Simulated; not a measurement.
# SnCs2Cl6, a composed functional: a self-consistent calculation at fixed positions

Program: an electronic-structure code (development build), plane waves with its own PAW datasets. The cell is strained, with displaced atoms. It was generated, and needn't be a real material. It carries a charge of -1 e.

## Input

Lengths are in Å, energies in eV and positions fractional. Keys for the starting density, mixing and convergence are left out.

```yaml
crystal:
  lattice:
    - [0.135518, 5.381816, 5.353626]
    - [5.335173, 0.203729, 5.285416]
    - [5.467517, 5.44595, 0.071384]
  atoms:
    - { symbol: Sn, position: [0.998681, 0.004074, 0.996779] }
    - { symbol: Cs, position: [0.247953, 0.255082, 0.254883] }
    - { symbol: Cs, position: [0.73444, 0.758449, 0.75747] }
    - { symbol: Cl, position: [0.757809, 0.246536, 0.240747] }
    - { symbol: Cl, position: [0.23995, 0.75978, 0.237722] }
    - { symbol: Cl, position: [0.222981, 0.764875, 0.770868] }
    - { symbol: Cl, position: [0.759955, 0.222736, 0.773654] }
    - { symbol: Cl, position: [0.22397, 0.227983, 0.77132] }
    - { symbol: Cl, position: [0.758897, 0.765655, 0.236112] }
kpoints:
  mp_grid: { grid: [3, 3, 3], shift: [0.5, 0.0, 0.5] }
magnetization:
  spin_polarized: false
scf:
  occupations: { method: fermi_dirac }
  lower_state_search: "off"
hamiltonian:
  pseudopotentials: { kind: paw }
  xc: { exchange: { rpbe: 0.66, rpw86: 0.34 }, correlation: pbesol }
total_charge: -1
basis:
  ecutwfc: 420
```

## Result

- Free energy: -24018.7426 eV per cell, -2668.7492 eV per atom (its zero depends on the PAW datasets)
- Energy extrapolated to zero smearing: -24018.6903 eV per cell
- Valence electrons: 75
- k-points at the start of the run: 14
- Spin: not polarised

Electrons near each atom are the smooth valence density's integral over a sphere (radii in Å: Sn 1.40, Cs 1.40, Cl 1.28). The spheres may overlap, only waves up to 11 Å⁻¹ are summed, and the values aren't ionic charges.

| Atom | Electrons |
|---|---|
| Sn 1 | 12.36 |
| Cs 2 | 6.70 |
| Cs 3 | 6.70 |
| Cl 4 | 6.24 |
| Cl 5 | 6.25 |
| Cl 6 | 6.27 |
| Cl 7 | 6.28 |
| Cl 8 | 6.30 |
| Cl 9 | 6.26 |

Long-wave Fourier components of the smooth valence density, as the integral over the cell of the density times exp(-iG·r), in electrons:

| h k l | d, Å | Re | Im |
|---|---|---|---|
| 1 1 1 | 6.288 | 14.8 | 0.11 |
| 0 0 1 | 6.176 | 15.8 | 0.02 |
| 1 0 0 | 6.079 | 14.6 | 0.27 |
| 0 1 0 | 5.975 | 15.3 | -0.18 |
| 0 1 1 | 5.329 | 10.9 | 1.92 |
| 1 0 1 | 5.306 | 10.9 | 1.14 |
| 1 1 0 | 5.282 | 11.0 | -0.25 |
| 1 1 2 | 3.858 | 9.33 | 0.49 |
| 2 1 1 | 3.794 | 9.30 | -0.32 |
| 1 0 -1 | 3.752 | 9.33 | -0.52 |
| 1 2 1 | 3.751 | 9.17 | -0.32 |
| 0 1 -1 | 3.695 | 9.30 | -1.63 |
| 1 -1 0 | 3.669 | 8.97 | 1.07 |
| 2 1 2 | 3.268 | 7.52 | 0.38 |

This state isn't known to be the ground state.
